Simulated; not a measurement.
# V8C4, a composed functional: a self-consistent calculation at fixed positions

Program: an electronic-structure code (development build), plane waves with its own PAW datasets. The cell matches entry 1533881 of the Crystallography Open Database, at 0.968 times its volume per atom.

## Input

Lengths are in Å, energies in eV and positions fractional. Keys for the starting density, mixing and convergence are left out.

```yaml
crystal:
  lattice:
    - [4.5171066, 0.0, 0.0]
    - [0.0, 5.68124815, 0.0]
    - [0.0, 0.0, 4.97109213]
  atoms:
    - { symbol: V, position: [0.247, 0.132, 0.079] }
    - { symbol: V, position: [0.253, 0.368, 0.579] }
    - { symbol: V, position: [0.747, 0.368, 0.921] }
    - { symbol: V, position: [0.753, 0.132, 0.421] }
    - { symbol: V, position: [0.753, 0.868, 0.921] }
    - { symbol: V, position: [0.747, 0.632, 0.421] }
    - { symbol: V, position: [0.253, 0.632, 0.079] }
    - { symbol: V, position: [0.247, 0.868, 0.579] }
    - { symbol: C, position: [0.0, 0.38, 0.25] }
    - { symbol: C, position: [0.5, 0.12, 0.75] }
    - { symbol: C, position: [0.0, 0.62, 0.75] }
    - { symbol: C, position: [0.5, 0.88, 0.25] }
kpoints:
  mp_grid: { grid: [4, 3, 4], shift: [0.5, 0.0, 0.5] }
magnetization:
  spin_polarized: false
scf:
  occupations: { method: methfessel_paxton, width: 0.0167 }
  lower_state_search: "off"
hamiltonian:
  pseudopotentials: { kind: paw }
  xc: { exchange: r2scan, correlation: pbesol }
basis:
  ecutwfc: 500
```

## Result

- Free energy: -24381.9079 eV per cell, -2031.8257 eV per atom (its zero depends on the PAW datasets)
- Energy extrapolated to zero smearing: -24381.9079 eV per cell
- Valence electrons: 120
- k-points at the start of the run: 8
- Spin: not polarised

Electrons near each atom are the smooth valence density's integral over a sphere (radii in Å: V 1.40, C 1.06). The spheres may overlap, only waves up to 11 Å⁻¹ are summed, and the values aren't ionic charges.

| Atom | Electrons |
|---|---|
| V 1 | 12.88 |
| V 2 | 12.88 |
| V 3 | 12.88 |
| V 4 | 12.88 |
| V 5 | 12.88 |
| V 6 | 12.88 |
| V 7 | 12.88 |
| V 8 | 12.88 |
| C 9 | 4.30 |
| C 10 | 4.30 |
| C 11 | 4.30 |
| C 12 | 4.30 |

Long-wave Fourier components of the smooth valence density, as its integral over the cell times exp(-iG·r), in electrons:

| h k l | d, Å | Re | Im |
|---|---|---|---|
| 1 1 0 | 3.536 | -7.06 | 0.00 |
| 1 -1 0 | 3.536 | -7.06 | 0.00 |
| 1 1 1 | 2.881 | -6.73 | 0.00 |
| 1 1 -1 | 2.881 | 6.73 | 0.00 |
| 1 -1 1 | 2.881 | 6.73 | 0.00 |
| 1 -1 -1 | 2.881 | -6.73 | 0.00 |
| 0 2 0 | 2.841 | -4.99 | 0.00 |
| 0 0 2 | 2.486 | 23.5 | 0.00 |
| 0 2 1 | 2.466 | -19.1 | 0.00 |
| 0 2 -1 | 2.466 | 19.1 | 0.00 |
| 2 0 0 | 2.259 | -44.9 | 0.00 |
| 1 0 2 | 2.178 | -41.7 | 0.00 |
| 1 0 -2 | 2.178 | 41.7 | 0.00 |
| 1 2 1 | 2.165 | -43.3 | 0.00 |

This state isn't known to be the ground state.
